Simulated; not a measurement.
# Br6HfCs2, r2SCAN: a self-consistent calculation at fixed positions

Program: an electronic-structure code (development build), plane waves with its own PAW datasets. The cell is a known structure type with other elements put in, then strained and with its atoms displaced. It was generated, and needn't be a real material.

## Input

Lengths are in Å, energies in eV and positions fractional. Keys for the starting density, mixing and convergence are left out.

```yaml
crystal:
  lattice:
    - [0.11416, 5.544003, 5.396756]
    - [5.435983, 0.172935, 5.337981]
    - [5.399994, 5.449239, 0.208924]
  atoms:
    - { symbol: Br, position: [0.709982, 0.264066, 0.299242] }
    - { symbol: Br, position: [0.242478, 0.711688, 0.258723] }
    - { symbol: Br, position: [0.232899, 0.743983, 0.812054] }
    - { symbol: Br, position: [0.750699, 0.236323, 0.74212] }
    - { symbol: Br, position: [0.279248, 0.225004, 0.74557] }
    - { symbol: Br, position: [0.761407, 0.746863, 0.235669] }
    - { symbol: Hf, position: [0.996994, 0.009091, 0.9709] }
    - { symbol: Cs, position: [0.233164, 0.258726, 0.251003] }
    - { symbol: Cs, position: [0.751942, 0.74675, 0.76001] }
kpoints:
  mp_grid: { grid: [3, 3, 3], shift: [0.0, 0.5, 0.0] }
magnetization:
  spin_polarized: false
scf:
  occupations: { method: gaussian, width: 0.1273 }
  lower_state_search: "off"
hamiltonian:
  pseudopotentials: { kind: paw }
  xc: r2scan
basis:
  ecutwfc: 500
```

## Result

- Free energy: -43877.5574 eV per cell, -4875.2842 eV per atom (its zero depends on the PAW datasets)
- Energy extrapolated to zero smearing: -43877.5574 eV per cell
- Valence electrons: 86
- k-points at the start of the run: 14
- Spin: not polarised

Electrons near each atom are the smooth valence density's integral over a sphere (radii in Å: Br 1.40, Hf 1.40, Cs 1.40). The spheres may overlap, only waves up to 11 Å⁻¹ are summed, and the values aren't ionic charges.

| Atom | Electrons |
|---|---|
| Br 1 | 6.08 |
| Br 2 | 6.11 |
| Br 3 | 6.31 |
| Br 4 | 6.15 |
| Br 5 | 6.13 |
| Br 6 | 6.15 |
| Hf 7 | 23.87 |
| Cs 8 | 6.69 |
| Cs 9 | 6.68 |

Long-wave Fourier components of the smooth valence density, as its integral over the cell times exp(-iG·r), in electrons:

| h k l | d, Å | Re | Im |
|---|---|---|---|
| 1 1 1 | 6.362 | 23.2 | 3.09 |
| 1 0 0 | 6.183 | 22.6 | 0.47 |
| 0 1 0 | 6.094 | 21.6 | -1.32 |
| 0 0 1 | 6.036 | 23.0 | 3.71 |
| 1 0 1 | 5.405 | 20.1 | 1.58 |
| 0 1 1 | 5.359 | 21.1 | 10.7 |
| 1 1 0 | 5.256 | 20.3 | 2.80 |
| 2 1 1 | 3.866 | 20.2 | 2.68 |
| 1 1 2 | 3.831 | 20.4 | 9.47 |
| 1 2 1 | 3.806 | 19.8 | 5.25 |
| 1 -1 0 | 3.780 | 20.0 | -0.21 |
| 1 0 -1 | 3.702 | 20.8 | -4.88 |
| 0 1 -1 | 3.678 | 19.0 | -3.54 |
| 2 1 2 | 3.316 | 18.3 | 5.84 |

This state isn't known to be the ground state.
